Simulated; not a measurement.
# Cs2Br2F7, a composed functional: a self-consistent calculation at fixed positions

Program: an electronic-structure code (development build), plane waves with its own PAW datasets. The cell is a crystal's, with a point defect. It was generated, and needn't be a real material.

## Input

Lengths are in Å, energies in eV and positions fractional. Keys for the starting density, mixing and convergence are left out.

```yaml
crystal:
  lattice:
    - [0.103078, 6.448707, 0.02745]
    - [5.425133, 0.083621, -0.081403]
    - [2.854688, 3.241384, -6.033186]
  atoms:
    - { symbol: Cs, position: [0.213626, 0.21806, 0.566883] }
    - { symbol: Cs, position: [0.783576, 0.7805, 0.433816] }
    - { symbol: Br, position: [0.495708, 0.001424, 0.99956] }
    - { symbol: Br, position: [0.005328, 0.499654, 0.999196] }
    - { symbol: F, position: [0.343622, 0.834575, 0.316518] }
    - { symbol: F, position: [0.651723, 0.156016, 0.693305] }
    - { symbol: F, position: [0.310366, 0.611671, 0.780262] }
    - { symbol: F, position: [0.917029, 0.613183, 0.777643] }
    - { symbol: F, position: [0.695375, 0.388514, 0.22026] }
    - { symbol: F, position: [0.080051, 0.390066, 0.222598] }
    - { symbol: F, position: [0.225311, 0.005421, 0.998448] }
kpoints:
  mp_grid: { grid: [3, 4, 3], shift: [0.5, 0.0, 0.0] }
magnetization:
  spin_polarized: false
scf:
  occupations: { method: cold, width: 0.1452 }
  lower_state_search: "off"
hamiltonian:
  pseudopotentials: { kind: paw }
  xc: { exchange: r2scan, correlation: pbe }
basis:
  ecutwfc: 500
```

## Result

- Free energy: -22619.8414 eV per cell, -2056.3492 eV per atom (its zero depends on the PAW datasets)
- Energy extrapolated to zero smearing: -22619.8319 eV per cell
- Valence electrons: 81
- k-points at the start of the run: 19
- Spin: not polarised

Electrons near each atom are the smooth valence density's integral over a sphere (radii in Å: Cs 1.40, Br 1.40, F 0.96). The spheres may overlap, only waves up to 11 Å⁻¹ are summed, and the values aren't ionic charges.

| Atom | Electrons |
|---|---|
| Cs 1 | 6.71 |
| Cs 2 | 6.71 |
| Br 3 | 6.99 |
| Br 4 | 7.24 |
| F 5 | 6.74 |
| F 6 | 6.76 |
| F 7 | 6.76 |
| F 8 | 6.77 |
| F 9 | 6.75 |
| F 10 | 6.78 |
| F 11 | 6.82 |

Long-wave Fourier components of the smooth valence density, as its integral over the cell times exp(-iG·r), in electrons:

| h k l | d, Å | Re | Im |
|---|---|---|---|
| 0 0 1 | 6.004 | 5.16 | 0.26 |
| 1 0 0 | 5.701 | 2.98 | -6.66 |
| 1 0 1 | 5.658 | 3.04 | -6.81 |
| 0 1 1 | 4.998 | -3.26 | -0.12 |
| 0 1 0 | 4.886 | -4.03 | 0.09 |
| 1 1 1 | 4.215 | -18.2 | -6.09 |
| 1 -1 0 | 4.086 | -17.9 | -5.82 |
| 1 1 2 | 3.479 | -10.1 | -5.62 |
| 1 -1 -1 | 3.424 | -9.56 | -6.03 |
| 1 1 0 | 3.422 | -9.17 | -5.75 |
| 1 0 -1 | 3.414 | 3.45 | -5.15 |
| 1 0 2 | 3.387 | 4.29 | -6.59 |
| 1 -1 1 | 3.334 | -8.28 | -5.41 |
| 0 1 2 | 3.268 | 1.65 | 0.13 |

This state isn't known to be the ground state.
